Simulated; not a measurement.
# CeGa, r2SCAN: a self-consistent calculation at fixed positions

Program: an electronic-structure code (development build), plane waves with its own PAW datasets. The cell is a known structure type with other elements put in, at an estimated volume. It was generated, and needn't be a real material.

## Input

Lengths are in Å, energies in eV and positions fractional. Keys for the starting density, mixing and convergence are left out.

```yaml
crystal:
  lattice:
    - [0.0, 2.940593, 2.940593]
    - [2.940593, 0.0, 2.940593]
    - [2.940593, 2.940593, 0.0]
  atoms:
    - { symbol: Ce, position: [0.0, 0.0, 0.0] }
    - { symbol: Ga, position: [0.5, 0.5, 0.5] }
kpoints:
  mp_grid: { grid: [5, 5, 5], shift: [0.0, 0.0, 0.0] }
magnetization:
  spin_polarized: false
scf:
  occupations: { method: fermi_dirac }
  lower_state_search: standard
hamiltonian:
  pseudopotentials: { kind: paw }
  xc: r2scan
basis:
  ecutwfc: 500
```

## Result

- Free energy: -10380.1945 eV per cell, -5190.0973 eV per atom (its zero depends on the PAW datasets)
- Energy extrapolated to zero smearing: -10380.0939 eV per cell
- Valence electrons: 25
- k-points at the start of the run: 10
- Spin: not polarised

Electrons near each atom are the smooth valence density's integral over a sphere (radii in Å: Ce 1.40, Ga 1.40). The spheres may overlap, only waves up to 11 Å⁻¹ are summed, and the values aren't ionic charges.

| Atom | Electrons |
|---|---|
| Ce 1 | 9.36 |
| Ga 2 | 12.19 |

Long-wave Fourier components of the smooth valence density, as its integral over the cell times exp(-iG·r), in electrons:

| h k l | d, Å | Re | Im |
|---|---|---|---|
| 0 0 1 | 3.396 | -4.29 | 0.00 |
| 0 1 0 | 3.396 | -4.29 | 0.00 |
| 1 0 0 | 3.396 | -4.29 | 0.00 |
| 1 1 1 | 3.396 | -4.29 | 0.00 |
| 0 1 1 | 2.941 | 13.3 | 0.00 |
| 1 0 1 | 2.941 | 13.3 | 0.00 |
| 1 1 0 | 2.941 | 13.3 | 0.00 |
| 1 2 1 | 2.079 | 8.86 | 0.00 |
| 2 1 1 | 2.079 | 8.86 | 0.00 |
| 0 1 -1 | 2.079 | 8.86 | 0.00 |
| 1 0 -1 | 2.079 | 8.86 | 0.00 |
| 1 1 2 | 2.079 | 8.86 | 0.00 |
| 1 -1 0 | 2.079 | 8.86 | 0.00 |
| 0 1 2 | 1.773 | -5.53 | 0.00 |

This state isn't known to be the ground state.
